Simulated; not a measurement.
# B2Na2P4K4, PBE: a self-consistent calculation at fixed positions

Program: an electronic-structure code (development build), plane waves with its own PAW datasets. The cell is strained, with displaced atoms. It was generated, and needn't be a real material.

## Input

Lengths are in Å, energies in eV and positions fractional. Keys for the starting density, mixing and convergence are left out.

```yaml
crystal:
  lattice:
    - [-0.047509, 4.928577, 0.013271]
    - [6.533363, -2.52393, -0.072575]
    - [0.019037, 2.437385, -10.486168]
  atoms:
    - { symbol: B, position: [0.512256, 0.997574, 0.007481] }
    - { symbol: Na, position: [0.262988, 0.452979, 0.880878] }
    - { symbol: Na, position: [0.711496, 0.534008, 0.12835] }
    - { symbol: P, position: [0.474617, 0.296517, 0.37172] }
    - { symbol: P, position: [0.550995, 0.704724, 0.626057] }
    - { symbol: K, position: [0.028415, 0.867112, 0.819508] }
    - { symbol: K, position: [0.004834, 0.160815, 0.18521] }
    - { symbol: B, position: [0.526708, 0.504717, 0.497804] }
    - { symbol: P, position: [0.345655, 0.781286, 0.082761] }
    - { symbol: P, position: [0.680659, 0.245814, 0.909256] }
    - { symbol: K, position: [0.192035, 0.743438, 0.408457] }
    - { symbol: K, position: [0.831163, 0.230674, 0.591341] }
kpoints:
  mp_grid: { grid: [4, 3, 2], shift: [0.5, 0.5, 0.0] }
magnetization:
  spin_polarized: false
scf:
  occupations: { method: fermi_dirac }
  lower_state_search: "off"
hamiltonian:
  pseudopotentials: { kind: paw }
  xc: pbe
basis:
  ecutwfc: 420
```

## Result

- Free energy: -12462.4691 eV per cell, -1038.5391 eV per atom (its zero depends on the PAW datasets)
- Energy extrapolated to zero smearing: -12462.4690 eV per cell
- Valence electrons: 80
- k-points at the start of the run: 12
- Spin: not polarised

Electrons near each atom are the smooth valence density's integral over a sphere (radii in Å: B 1.15, Na 1.40, P 1.39, K 1.40). The spheres may overlap, only waves up to 11 Å⁻¹ are summed, and the values aren't ionic charges.

| Atom | Electrons |
|---|---|
| B 1 | 3.16 |
| Na 2 | 8.30 |
| Na 3 | 8.27 |
| P 4 | 4.52 |
| P 5 | 4.52 |
| K 6 | 7.82 |
| K 7 | 7.83 |
| B 8 | 2.76 |
| P 9 | 4.93 |
| P 10 | 4.57 |
| K 11 | 7.84 |
| K 12 | 7.83 |

Long-wave Fourier components of the smooth valence density, as its integral over the cell times exp(-iG·r), in electrons:

| h k l | d, Å | Re | Im |
|---|---|---|---|
| 0 0 1 | 10.492 | 6.53 | -0.45 |
| 0 1 0 | 6.508 | -7.57 | -1.45 |
| 0 1 1 | 5.566 | -2.01 | 0.75 |
| 0 1 -1 | 5.496 | 0.49 | -2.39 |
| 0 0 2 | 5.246 | 4.66 | 0.34 |
| 1 -1 0 | 4.538 | -1.25 | 1.56 |
| 1 -1 1 | 4.519 | -0.40 | -0.59 |
| 1 0 1 | 4.475 | 1.23 | 0.57 |
| 1 0 0 | 4.475 | 2.32 | -0.64 |
| 0 1 2 | 4.113 | -8.44 | 0.20 |
| 0 1 -2 | 4.056 | -0.61 | 1.55 |
| 1 -1 -1 | 3.883 | 11.2 | -0.62 |
| 1 -1 2 | 3.848 | -4.95 | -0.16 |
| 1 0 2 | 3.832 | 11.5 | 1.08 |

This state isn't known to be the ground state.
